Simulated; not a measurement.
# Zn6Ge3La2, a composed functional: a self-consistent calculation at fixed positions

Program: an electronic-structure code (development build), plane waves with its own PAW datasets. The cell is a slab in vacuum. It was generated, and needn't be a real material.

## Input

Lengths are in Å, energies in eV and positions fractional. Keys for the starting density, mixing and convergence are left out.

```yaml
crystal:
  lattice:
    - [8.547167, 0.0, 0.0]
    - [1.560678, -8.425619, 0.0]
    - [0.0, 0.0, 13.591748]
  atoms:
    - { symbol: Zn, position: [0.033661, 0.105767, 0.104055] }
    - { symbol: Zn, position: [0.84412, 0.11241, 0.003789] }
    - { symbol: Zn, position: [0.863822, 0.953819, 0.101618] }
    - { symbol: Ge, position: [0.318773, 0.057954, 0.035171] }
    - { symbol: Ge, position: [0.604168, 0.367833, 0.022489] }
    - { symbol: Ge, position: [0.934555, 0.663915, 0.039354] }
    - { symbol: La, position: [0.217503, 0.420516, 0.073291] }
    - { symbol: La, position: [0.61466, 0.766307, 0.083361] }
    - { symbol: Zn, position: [0.537986, 0.181702, 0.091205] }
    - { symbol: Zn, position: [0.18893, 0.836177, 0.061093] }
    - { symbol: Zn, position: [0.844614, 0.426488, 0.084241] }
kpoints:
  mp_grid: { grid: [2, 2, 1], shift: [0.0, 0.5, 0.0] }
magnetization:
  spin_polarized: false
scf:
  occupations: { method: fermi_dirac, width: 0.0504 }
  lower_state_search: "off"
hamiltonian:
  pseudopotentials: { kind: paw }
  xc: { exchange: r2scan, correlation: pbe }
basis:
  ecutwfc: 500
```

## Result

- Free energy: -45376.6410 eV per cell, -4125.1492 eV per atom (its zero depends on the PAW datasets)
- Energy extrapolated to zero smearing: -45376.6282 eV per cell
- Valence electrons: 136
- k-points at the start of the run: 2
- Spin: not polarised

Electrons near each atom are the smooth valence density's integral over a sphere (radii in Å: Zn 1.40, Ge 1.40, La 1.40). The spheres may overlap, only waves up to 11 Å⁻¹ are summed, and the values aren't ionic charges.

| Atom | Electrons |
|---|---|
| Zn 1 | 11.69 |
| Zn 2 | 11.85 |
| Zn 3 | 12.05 |
| Ge 4 | 12.97 |
| Ge 5 | 13.24 |
| Ge 6 | 13.04 |
| La 7 | 8.13 |
| La 8 | 8.17 |
| Zn 9 | 11.63 |
| Zn 10 | 11.12 |
| Zn 11 | 11.31 |

Long-wave Fourier components of the smooth valence density, as its integral over the cell times exp(-iG·r), in electrons:

| h k l | d, Å | Re | Im |
|---|---|---|---|
| 0 0 1 | 13.592 | 120 | -49.1 |
| 0 1 0 | 8.426 | 18.4 | -15.3 |
| 1 0 0 | 8.404 | 15.6 | 15.7 |
| 0 1 1 | 7.161 | 11.0 | -22.0 |
| 0 1 -1 | 7.161 | 19.3 | -4.98 |
| 1 0 1 | 7.148 | 17.8 | 5.60 |
| 1 0 -1 | 7.148 | 7.76 | 21.4 |
| 0 0 2 | 6.796 | 80.1 | -78.8 |
| 1 1 0 | 6.580 | 10.8 | 4.12 |
| 1 1 1 | 5.922 | 10.9 | 2.44 |
| 1 1 -1 | 5.922 | 9.24 | 5.00 |
| 1 -1 0 | 5.473 | 0.27 | -25.2 |
| 0 1 2 | 5.290 | 1.12 | -21.7 |
| 0 1 -2 | 5.290 | 13.3 | 3.54 |

This state isn't known to be the ground state.
